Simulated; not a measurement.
# PtBr2Si4Al6, PBE: a self-consistent calculation at fixed positions

Program: an electronic-structure code (development build), plane waves with its own PAW datasets. The cell is a known structure type with other elements put in, then strained and with its atoms displaced. It was generated, and needn't be a real material.

## Input

Lengths are in Å, energies in eV and positions fractional. Keys for the starting density, mixing and convergence are left out.

```yaml
crystal:
  lattice:
    - [2.116031, 3.65422, 0.048039]
    - [-2.068184, 3.626595, 0.033866]
    - [0.041698, -2.234602, 17.54044]
  atoms:
    - { symbol: Pt, position: [0.023262, 0.98563, 0.995089] }
    - { symbol: Br, position: [0.492504, 0.378754, 0.291765] }
    - { symbol: Br, position: [0.560926, 0.61476, 0.696482] }
    - { symbol: Si, position: [0.094392, 0.164244, 0.405595] }
    - { symbol: Si, position: [0.861108, 0.837443, 0.589618] }
    - { symbol: Si, position: [0.789605, 0.697318, 0.196992] }
    - { symbol: Si, position: [0.278385, 0.152698, 0.810146] }
    - { symbol: Al, position: [0.882766, 0.78072, 0.452056] }
    - { symbol: Al, position: [0.224602, 0.182499, 0.551706] }
    - { symbol: Al, position: [0.674616, 0.697339, 0.063782] }
    - { symbol: Al, position: [0.423452, 0.296042, 0.969655] }
    - { symbol: Al, position: [0.067473, 0.0197, 0.16129] }
    - { symbol: Al, position: [0.974274, 0.920098, 0.853537] }
kpoints:
  mp_grid: { grid: [5, 5, 1], shift: [0.0, 0.0, 0.0] }
magnetization:
  spin_polarized: false
scf:
  occupations: { method: fermi_dirac }
  lower_state_search: "off"
hamiltonian:
  pseudopotentials: { kind: paw }
  xc: pbe
basis:
  ecutwfc: 420
```

## Result

- Free energy: -23854.9878 eV per cell, -1834.9991 eV per atom (its zero depends on the PAW datasets)
- Energy extrapolated to zero smearing: -23854.8774 eV per cell
- Valence electrons: 66
- k-points at the start of the run: 13
- Spin: not polarised

Electrons near each atom are the smooth valence density's integral over a sphere (radii in Å: Pt 1.40, Br 1.40, Si 1.40, Al 1.40). The spheres may overlap, only waves up to 11 Å⁻¹ are summed, and the values aren't ionic charges.

| Atom | Electrons |
|---|---|
| Pt 1 | 17.31 |
| Br 2 | 5.99 |
| Br 3 | 5.99 |
| Si 4 | 3.23 |
| Si 5 | 3.33 |
| Si 6 | 3.41 |
| Si 7 | 3.22 |
| Al 8 | 2.24 |
| Al 9 | 2.18 |
| Al 10 | 2.22 |
| Al 11 | 2.51 |
| Al 12 | 2.14 |
| Al 13 | 2.28 |

Long-wave Fourier components of the smooth valence density, as its integral over the cell times exp(-iG·r), in electrons:

| h k l | d, Å | Re | Im |
|---|---|---|---|
| 0 0 1 | 17.564 | 13.2 | -0.42 |
| 0 0 2 | 8.782 | 10.3 | -0.19 |
| 0 0 3 | 5.855 | 16.3 | 2.64 |
| 0 0 4 | 4.391 | 14.7 | 1.96 |
| 1 0 0 | 3.643 | 9.26 | -0.28 |
| 1 1 -1 | 3.625 | 8.38 | -0.02 |
| 1 1 0 | 3.616 | 12.6 | -1.63 |
| 1 0 -1 | 3.605 | 10.8 | -1.79 |
| 0 1 0 | 3.600 | 10.8 | 1.69 |
| 0 1 -1 | 3.571 | 15.9 | -0.64 |
| 1 0 1 | 3.531 | 12.2 | -2.29 |
| 0 0 5 | 3.513 | 11.5 | 0.49 |
| 1 1 -2 | 3.488 | 11.2 | -1.16 |
| 0 1 1 | 3.484 | 9.63 | 2.70 |

This state isn't known to be the ground state.
